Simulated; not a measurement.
# CuBa2, PBE: a self-consistent calculation at fixed positions

Program: an electronic-structure code (development build), plane waves with its own PAW datasets. The cell is a known structure type with other elements put in, at an estimated volume. It was generated, and needn't be a real material.

## Input

Lengths are in Å, energies in eV and positions fractional. Keys for the starting density, mixing and convergence are left out.

```yaml
crystal:
  lattice:
    - [0.0, 4.102654, 0.0]
    - [4.102654, 0.0, 0.0]
    - [2.051327, 2.051327, -7.29873]
  atoms:
    - { symbol: Cu, position: [0.0, 0.0, 0.0] }
    - { symbol: Ba, position: [0.37, 0.37, 0.26] }
    - { symbol: Ba, position: [0.63, 0.63, 0.74] }
kpoints:
  mp_grid: { grid: [5, 5, 3], shift: [0.0, 0.0, 0.0] }
magnetization:
  spin_polarized: false
scf:
  occupations: { method: fermi_dirac }
  lower_state_search: "off"
hamiltonian:
  pseudopotentials: { kind: paw }
  xc: pbe
basis:
  ecutwfc: 420
```

## Result

- Free energy: -18524.2530 eV per cell, -6174.7510 eV per atom (its zero depends on the PAW datasets)
- Energy extrapolated to zero smearing: -18524.2108 eV per cell
- Valence electrons: 39
- k-points at the start of the run: 24
- Spin: not polarised

Electrons near each atom are the smooth valence density's integral over a sphere (radii in Å: Cu 1.40, Ba 1.40). The spheres may overlap, only waves up to 11 Å⁻¹ are summed, and the values aren't ionic charges.

| Atom | Electrons |
|---|---|
| Cu 1 | 18.19 |
| Ba 2 | 7.33 |
| Ba 3 | 7.33 |

Long-wave Fourier components of the smooth valence density, as its integral over the cell times exp(-iG·r), in electrons:

| h k l | d, Å | Re | Im |
|---|---|---|---|
| 0 0 1 | 7.299 | 17.2 | 0.00 |
| 0 1 0 | 3.950 | 9.27 | 0.00 |
| 0 1 1 | 3.950 | 9.27 | 0.00 |
| 1 0 0 | 3.950 | 9.27 | 0.00 |
| 1 0 1 | 3.950 | 9.27 | 0.00 |
| 0 0 2 | 3.649 | 6.71 | 0.00 |
| 0 1 2 | 3.136 | 20.5 | 0.00 |
| 0 1 -1 | 3.136 | 20.5 | 0.00 |
| 1 0 2 | 3.136 | 20.5 | 0.00 |
| 1 0 -1 | 3.136 | 20.5 | 0.00 |
| 1 1 1 | 2.901 | 20.8 | 0.00 |
| 1 -1 0 | 2.901 | 20.8 | 0.00 |
| 1 1 0 | 2.696 | 13.4 | 0.00 |
| 1 1 2 | 2.696 | 13.4 | 0.00 |

This state isn't known to be the ground state.
